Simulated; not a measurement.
# U2N2Sb, PBE0: a self-consistent calculation at fixed positions

Program: an electronic-structure code (development build), plane waves with its own PAW datasets. The cell matches entry 1539546 of the Crystallography Open Database, at 1.006 times its volume per atom.

## Input

Lengths are in Å, energies in eV and positions fractional. Keys for the starting density, mixing and convergence are left out.

```yaml
crystal:
  lattice:
    - [0.0, 3.900811, 0.0]
    - [3.900811, 0.0, 0.0]
    - [1.950406, 1.950406, -6.172701]
  atoms:
    - { symbol: U, position: [0.344, 0.344, 0.312] }
    - { symbol: U, position: [0.656, 0.656, 0.688] }
    - { symbol: "N", position: [0.75, 0.25, 0.5] }
    - { symbol: "N", position: [0.25, 0.75, 0.5] }
    - { symbol: Sb, position: [0.0, 0.0, 0.0] }
kpoints:
  mp_grid: { grid: [3, 3, 2], shift: [0, 0, 0] }
magnetization:
  spin_polarized: false
scf:
  occupations: { method: fermi_dirac }
hamiltonian:
  pseudopotentials: { kind: paw }
  xc: pbe0
basis:
  ecutwfc: 420
```

## Result

The hybrid ran on the mesh above. Its free energy and density were then corrected to a 5×5×3 mesh, by adding the change that a PBE run showed between the two meshes.

- Free energy: -35433.5150 eV per cell, -7086.7030 eV per atom (its zero depends on the PAW datasets)
- Valence electrons: 53
- k-points at the start of the run: 8
- Spin: not polarised

Electrons near each atom are the smooth valence density's integral over a sphere (radii in Å: U 1.40, N 1.02, Sb 1.40). The spheres may overlap, only waves up to 11 Å⁻¹ are summed, and the values aren't ionic charges.

| Atom | Electrons |
|---|---|
| U 1 | 10.96 |
| U 2 | 10.96 |
| N 3 | 5.07 |
| N 4 | 5.07 |
| Sb 5 | 13.21 |

Long-wave Fourier components of the smooth valence density, as the integral over the cell of the density times exp(-iG·r), in electrons:

| h k l | d, Å | Re | Im |
|---|---|---|---|
| 0 0 1 | 6.173 | -4.49 | 0.00 |
| 0 1 0 | 3.720 | 2.33 | 0.00 |
| 0 1 1 | 3.720 | 2.33 | 0.00 |
| 1 0 0 | 3.720 | 2.33 | 0.00 |
| 1 0 1 | 3.720 | 2.33 | 0.00 |
| 0 0 2 | 3.086 | 8.37 | 0.00 |
| 0 1 2 | 2.831 | 17.9 | 0.00 |
| 0 1 -1 | 2.831 | 17.9 | 0.00 |
| 1 0 2 | 2.831 | 17.9 | 0.00 |
| 1 0 -1 | 2.831 | 17.9 | 0.00 |
| 1 1 1 | 2.758 | 11.1 | 0.00 |
| 1 -1 0 | 2.758 | 11.1 | 0.00 |
| 1 1 0 | 2.518 | 10.6 | 0.00 |
| 1 1 2 | 2.518 | 10.5 | 0.00 |

A later search on this cell and these settings reached a lower state, so the state above isn't the ground state.
